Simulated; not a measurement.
# HGaCa3, r2SCAN: a self-consistent calculation at fixed positions

Program: an electronic-structure code (development build), plane waves with its own PAW datasets. The system is an isolated atom, molecule or cluster in a periodic box.

## Input

Lengths are in Å, energies in eV and positions fractional. Keys for the starting density, mixing and convergence are left out.

```yaml
crystal:
  lattice:
    - [13.555664, 0.0, 0.0]
    - [0.0, 13.555664, 0.0]
    - [0.0, 0.0, 13.555664]
  atoms:
    - { symbol: H, position: [0.5, 0.5, 0.5] }
    - { symbol: Ga, position: [0.5, 0.5, 0.370632456] }
    - { symbol: Ca, position: [0.349084888, 0.412886458, 0.526351347] }
    - { symbol: Ca, position: [0.650884932, 0.412886458, 0.526351347] }
    - { symbol: Ca, position: [0.49998491, 0.67425322, 0.526351347] }
kpoints:
  mp_grid: { grid: [1, 1, 1], shift: [0.0, 0.0, 0.0] }
magnetization:
  spin_polarized: false
scf:
  occupations: { method: fermi_dirac, width: 0.0303 }
  lower_state_search: "off"
hamiltonian:
  pseudopotentials: { kind: paw }
  xc: r2scan
basis:
  ecutwfc: 500
```

## Result

- Free energy: -9266.6683 eV per cell, -1853.3337 eV per atom (its zero depends on the PAW datasets)
- Energy extrapolated to zero smearing: -9266.6683 eV per cell
- Valence electrons: 44
- k-points at the start of the run: 1
- Spin: not polarised

Electrons near each atom are the smooth valence density's integral over a sphere (radii in Å: H 0.66, Ga 1.40, Ca 1.40). The spheres may overlap, only waves up to 11 Å⁻¹ are summed, and the values aren't ionic charges.

| Atom | Electrons |
|---|---|
| H 1 | 0.68 |
| Ga 2 | 11.80 |
| Ca 3 | 8.25 |
| Ca 4 | 8.25 |
| Ca 5 | 8.25 |

Long-wave Fourier components of the smooth valence density, as its integral over the cell times exp(-iG·r), in electrons:

| h k l | d, Å | Re | Im |
|---|---|---|---|
| 0 0 1 | 13.556 | -37.8 | -4.74 |
| 0 1 0 | 13.556 | -34.5 | -1.36 |
| 1 0 0 | 13.556 | -34.5 | 0.00 |
| 0 1 1 | 9.585 | 29.3 | 7.22 |
| 0 1 -1 | 9.585 | 28.9 | -4.63 |
| 1 0 1 | 9.585 | 29.1 | 5.93 |
| 1 0 -1 | 9.585 | 29.1 | -5.92 |
| 1 1 0 | 9.585 | 27.0 | -2.41 |
| 1 -1 0 | 9.585 | 27.0 | 2.41 |
| 1 1 1 | 7.826 | -21.7 | -4.53 |
| 1 1 -1 | 7.826 | -22.5 | 9.13 |
| 1 -1 1 | 7.826 | -22.5 | -9.13 |
| 1 -1 -1 | 7.826 | -21.7 | 4.53 |
| 0 0 2 | 6.778 | 24.0 | 3.97 |

This state isn't known to be the ground state.
